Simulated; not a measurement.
# HgSbF6, PBEsol: a self-consistent calculation at fixed positions

Program: an electronic-structure code (development build), plane waves with its own PAW datasets. The cell is a known structure type with other elements put in, at an estimated volume, with no exact symmetry. It was generated, and needn't be a real material.

## Input

Lengths are in Å, energies in eV and positions fractional. Keys for the starting density, mixing and convergence are left out.

```yaml
crystal:
  lattice:
    - [0.03444051, 6.07740548, 0.08699949]
    - [6.1721356, 0.03444051, -0.01460962]
    - [3.11443337, 2.98955236, -4.72156752]
  atoms:
    - { symbol: Hg, position: [0.99631, 0.000824, 0.002351] }
    - { symbol: Sb, position: [0.497772, 0.492546, 0.00633] }
    - { symbol: F, position: [0.238251, 0.249737, 0.000435] }
    - { symbol: F, position: [0.247685, 0.751537, 0.999726] }
    - { symbol: F, position: [0.765209, 0.766286, 0.998604] }
    - { symbol: F, position: [0.759865, 0.249019, 0.993265] }
    - { symbol: F, position: [0.217566, 0.217783, 0.566618] }
    - { symbol: F, position: [0.794396, 0.78453, 0.431615] }
kpoints:
  mp_grid: { grid: [4, 4, 4], shift: [0.0, 0.5, 0.0] }
magnetization:
  spin_polarized: false
scf:
  occupations: { method: fermi_dirac }
  lower_state_search: "off"
hamiltonian:
  pseudopotentials: { kind: paw }
  xc: pbesol
basis:
  ecutwfc: 420
```

## Result

- Free energy: -24874.0553 eV per cell, -3109.2569 eV per atom (its zero depends on the PAW datasets)
- Energy extrapolated to zero smearing: -24874.0223 eV per cell
- Valence electrons: 77
- k-points at the start of the run: 32
- Spin: not polarised

Electrons near each atom are the smooth valence density's integral over a sphere (radii in Å: Hg 1.40, Sb 1.40, F 0.96). The spheres may overlap, only waves up to 11 Å⁻¹ are summed, and the values aren't ionic charges.

| Atom | Electrons |
|---|---|
| Hg 1 | 18.77 |
| Sb 2 | 12.56 |
| F 3 | 6.65 |
| F 4 | 6.65 |
| F 5 | 6.65 |
| F 6 | 6.67 |
| F 7 | 6.61 |
| F 8 | 6.62 |

Long-wave Fourier components of the smooth valence density, as its integral over the cell times exp(-iG·r), in electrons:

| h k l | d, Å | Re | Im |
|---|---|---|---|
| 0 1 1 | 5.189 | 8.56 | -0.41 |
| 1 0 0 | 5.187 | 9.54 | 0.08 |
| 0 1 0 | 5.166 | 8.31 | -0.66 |
| 1 0 1 | 5.056 | 8.39 | 0.35 |
| 0 0 1 | 4.756 | 41.1 | -0.43 |
| 1 1 1 | 4.354 | 38.9 | 0.45 |
| 1 -1 0 | 4.305 | 38.6 | 0.47 |
| 1 1 0 | 3.239 | 12.1 | 1.66 |
| 1 -1 -1 | 3.230 | 12.0 | 1.91 |
| 1 1 2 | 3.185 | 11.7 | 0.84 |
| 1 -1 1 | 3.155 | 11.4 | 0.24 |
| 0 2 1 | 3.086 | 10.5 | 0.93 |
| 2 0 1 | 3.038 | 10.3 | 0.00 |
| 1 0 -1 | 2.844 | -1.56 | 0.25 |

This state isn't known to be the ground state.
